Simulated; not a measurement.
# TaO3H3, a composed functional: a self-consistent calculation at fixed positions

Program: an electronic-structure code (development build), plane waves with its own PAW datasets. The system is an isolated atom, molecule or cluster in a periodic box.

## Input

Lengths are in Å, energies in eV and positions fractional. Keys for the starting density, mixing and convergence are left out.

```yaml
crystal:
  lattice:
    - [14.612888, 0.0, 0.0]
    - [0.0, 14.612888, 0.0]
    - [0.0, 0.0, 14.612888]
  atoms:
    - { symbol: Ta, position: [0.5, 0.5, 0.5] }
    - { symbol: O, position: [0.651762962, 0.5, 0.5] }
    - { symbol: H, position: [0.679820386, 0.5, 0.560220811] }
    - { symbol: O, position: [0.424118519, 0.631430581, 0.5] }
    - { symbol: H, position: [0.410089807, 0.655729022, 0.560220811] }
    - { symbol: O, position: [0.424118519, 0.368569419, 0.5] }
    - { symbol: H, position: [0.410089807, 0.344270978, 0.560220811] }
kpoints:
  mp_grid: { grid: [1, 1, 1], shift: [0.0, 0.0, 0.0] }
magnetization:
  spin_polarized: false
scf:
  occupations: { method: gaussian, width: 0.0154 }
  lower_state_search: "off"
hamiltonian:
  pseudopotentials: { kind: paw }
  xc:
    exchange: { pbe: { weight: 1.0, kappa: 1.129, mu: 0.2014 } }
    correlation: { pbe: { weight: 1.0, beta: 0.0778 } }
basis:
  ecutwfc: 420
```

## Result

- Free energy: -11649.7363 eV per cell, -1664.2480 eV per atom (its zero depends on the PAW datasets)
- Energy extrapolated to zero smearing: -11649.7363 eV per cell
- Valence electrons: 34
- k-points at the start of the run: 1
- Spin: not polarised

Electrons near each atom are the smooth valence density's integral over a sphere (radii in Å: Ta 1.40, O 0.95, H 0.66). The spheres may overlap, only waves up to 11 Å⁻¹ are summed, and the values aren't ionic charges.

| Atom | Electrons |
|---|---|
| Ta 1 | 10.60 |
| O 2 | 5.72 |
| H 3 | 1.03 |
| O 4 | 5.72 |
| H 5 | 1.03 |
| O 6 | 5.72 |
| H 7 | 1.03 |

Long-wave Fourier components of the smooth valence density, as its integral over the cell times exp(-iG·r), in electrons:

| h k l | d, Å | Re | Im |
|---|---|---|---|
| 0 0 1 | 14.613 | -33.0 | 0.83 |
| 0 1 0 | 14.613 | -28.5 | 0.00 |
| 1 0 0 | 14.613 | -28.5 | -0.76 |
| 0 1 1 | 10.333 | 27.7 | -0.61 |
| 0 1 -1 | 10.333 | 27.7 | 0.61 |
| 1 0 1 | 10.333 | 27.7 | 0.14 |
| 1 0 -1 | 10.333 | 27.6 | 1.35 |
| 1 1 0 | 10.333 | 23.7 | -1.41 |
| 1 -1 0 | 10.333 | 23.7 | -1.41 |
| 1 1 1 | 8.437 | -23.0 | 1.81 |
| 1 1 -1 | 8.437 | -23.1 | 0.95 |
| 1 -1 1 | 8.437 | -23.0 | 1.81 |
| 1 -1 -1 | 8.437 | -23.1 | 0.95 |
| 0 0 2 | 7.306 | 30.4 | -1.45 |

This state isn't known to be the ground state.
